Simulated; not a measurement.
# CuO2Cr, r2SCAN with spin-orbit coupling: a self-consistent calculation at fixed positions

Program: an electronic-structure code (development build), plane waves with its own PAW datasets. The cell is strained, with displaced atoms. It was generated, and needn't be a real material.

## Input

Lengths are in Å, energies in eV and positions fractional. Keys for the starting density, mixing and convergence are left out.

```yaml
crystal:
  lattice:
    - [3.049903, 0.017868, 0.040366]
    - [-1.509478, 2.529945, 0.011452]
    - [0.067065, -1.622556, 5.626355]
  atoms:
    - { symbol: Cu, position: [0.987817, 0.938682, 0.991576], spin: 1, spin_axis: [0.01145, -0.27707, 0.96078] }
    - { symbol: O, position: [0.131626, 0.209656, 0.312922] }
    - { symbol: O, position: [0.878539, 0.790569, 0.67377] }
    - { symbol: Cr, position: [0.500955, 0.01162, 0.504666], spin: -3, spin_axis: [0.01145, -0.27707, 0.96078] }
kpoints:
  mp_grid: { grid: [7, 7, 3], shift: [0.0, 0.0, 0.0] }
magnetization:
  noncollinear: true
  spin_orbit: true
scf:
  occupations: { method: methfessel_paxton, width: 0.0181 }
hamiltonian:
  pseudopotentials: { kind: paw_fr }
  xc: r2scan
basis:
  ecutwfc: 500
```

## Result

- Free energy: -11150.0387 eV per cell, -2787.5097 eV per atom (its zero depends on the PAW datasets)
- Energy extrapolated to zero smearing: -11150.0387 eV per cell
- Valence electrons: 45
- k-points at the start of the run: 147
- Spin: spinor wavefunctions
- Total spin moment of the cell: about (0.0, 0.8, -2.9) μB

Electrons near each atom are the smooth valence density's integral over a sphere (radii in Å: Cu 1.40, O 0.95, Cr 1.40). The spheres may overlap, only waves up to 11 Å⁻¹ are summed, and the values aren't ionic charges. The spin moments are the program's own, under a smooth weight round each atom that overlaps its neighbours', so an atom can show some of a neighbour's spin and they needn't add up to the total.

| Atom | Electrons | Spin moment (x, y, z), μB |
|---|---|---|
| Cu 1 | 19.09 | 0.00, 0.01, -0.02 |
| O 2 | 5.79 | 0.00, 0.09, -0.30 |
| O 3 | 5.84 | -0.01, 0.11, -0.38 |
| Cr 4 | 14.01 | -0.03, 0.73, -2.53 |

Long-wave Fourier components of the smooth valence density, as the integral over the cell of the density times exp(-iG·r), in electrons:

| h k l | d, Å | Re | Im |
|---|---|---|---|
| 0 0 1 | 5.645 | 0.55 | 1.06 |
| 0 0 2 | 2.822 | 17.5 | 0.53 |
| 1 0 0 | 2.610 | 10.8 | 0.91 |
| 1 -1 0 | 2.567 | 11.4 | -4.86 |
| 0 1 -1 | 2.501 | 10.4 | 4.40 |
| 1 -1 1 | 2.493 | 21.6 | -3.02 |
| 1 0 -1 | 2.484 | 24.0 | 0.29 |
| 0 1 0 | 2.448 | 22.0 | 4.33 |
| 1 0 1 | 2.269 | 13.2 | 1.29 |
| 1 -1 -1 | 2.206 | 13.2 | -3.22 |
| 0 1 -2 | 2.154 | 12.8 | 3.72 |
| 1 -1 2 | 2.073 | -1.34 | -2.73 |
| 0 1 1 | 2.055 | -2.42 | 5.41 |
| 1 0 -2 | 2.041 | -1.37 | 0.01 |

This state isn't known to be the ground state.
